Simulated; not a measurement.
# H6Li4Eu2As2Be2, PBE: a self-consistent calculation at fixed positions

Program: an electronic-structure code (development build), plane waves with its own PAW datasets. The cell is a stack of two films. It was generated, and needn't be a real material.

## Input

Lengths are in Å, energies in eV and positions fractional. Keys for the starting density, mixing and convergence are left out.

```yaml
crystal:
  lattice:
    - [3.745372, -0.041098, -0.020003]
    - [-0.041098, 3.793911, 0.010604]
    - [-0.075838, 0.040205, 14.203113]
  atoms:
    - { symbol: H, position: [0.702055, 0.867496, 0.058765] }
    - { symbol: H, position: [0.715597, 0.866623, 0.339567] }
    - { symbol: H, position: [0.167447, 0.352576, 0.061142] }
    - { symbol: H, position: [0.206174, 0.345112, 0.330726] }
    - { symbol: H, position: [0.202409, 0.838197, 0.198836] }
    - { symbol: H, position: [0.191608, 0.866819, 0.471687] }
    - { symbol: Li, position: [0.199031, 0.858324, 0.066056] }
    - { symbol: Li, position: [0.172788, 0.85573, 0.337117] }
    - { symbol: Eu, position: [0.665678, 0.359995, 0.202791] }
    - { symbol: Eu, position: [0.669532, 0.336386, 0.468651] }
    - { symbol: As, position: [0.472945, 0.207736, 0.842903] }
    - { symbol: As, position: [0.987496, 0.729401, 0.607421] }
    - { symbol: Li, position: [0.459862, 0.220344, 0.659508] }
    - { symbol: Li, position: [0.019408, 0.711887, 0.795675] }
    - { symbol: Be, position: [0.966507, 0.194942, 0.931804] }
    - { symbol: Be, position: [0.514755, 0.742575, 0.939797] }
kpoints:
  mp_grid: { grid: [5, 5, 2], shift: [0.0, 0.5, 0.0] }
magnetization:
  spin_polarized: false
scf:
  occupations: { method: fermi_dirac }
  lower_state_search: "off"
hamiltonian:
  pseudopotentials: { kind: paw }
  xc: pbe
basis:
  ecutwfc: 420
```

## Result

- Free energy: -28335.4891 eV per cell, -1770.9681 eV per atom (its zero depends on the PAW datasets)
- Energy extrapolated to zero smearing: -28334.6825 eV per cell
- Valence electrons: 86
- k-points at the start of the run: 26
- Spin: not polarised

Electrons near each atom are the smooth valence density's integral over a sphere (radii in Å: H 0.66, Li 1.40, Eu 1.40, As 1.40, Be 1.31). The spheres may overlap, only waves up to 11 Å⁻¹ are summed, and the values aren't ionic charges.

| Atom | Electrons |
|---|---|
| H 1 | 0.62 |
| H 2 | 0.64 |
| H 3 | 0.62 |
| H 4 | 0.64 |
| H 5 | 0.63 |
| H 6 | 0.61 |
| Li 7 | 3.16 |
| Li 8 | 3.16 |
| Eu 9 | 14.71 |
| Eu 10 | 14.78 |
| As 11 | 14.31 |
| As 12 | 14.05 |
| Li 13 | 2.75 |
| Li 14 | 2.77 |
| Be 15 | 1.81 |
| Be 16 | 1.77 |

Long-wave Fourier components of the smooth valence density, as its integral over the cell times exp(-iG·r), in electrons:

| h k l | d, Å | Re | Im |
|---|---|---|---|
| 0 0 1 | 14.202 | -10.7 | 2.04 |
| 0 0 2 | 7.101 | -0.92 | -1.59 |
| 0 0 3 | 4.734 | -22.2 | 11.6 |
| 0 1 0 | 3.793 | -7.76 | -13.8 |
| 1 0 0 | 3.744 | -8.66 | 12.9 |
| 0 1 1 | 3.670 | 0.90 | 1.36 |
| 0 1 -1 | 3.660 | 12.0 | -13.2 |
| 1 0 -1 | 3.630 | -19.0 | -11.6 |
| 1 0 1 | 3.611 | -0.17 | -5.41 |
| 0 0 4 | 3.551 | -7.93 | 1.07 |
| 0 1 2 | 3.353 | 16.1 | 10.0 |
| 0 1 -2 | 3.338 | -16.1 | -0.93 |
| 1 0 -2 | 3.327 | 1.95 | 18.2 |
| 1 0 2 | 3.298 | 9.02 | -14.1 |

This state isn't known to be the ground state.
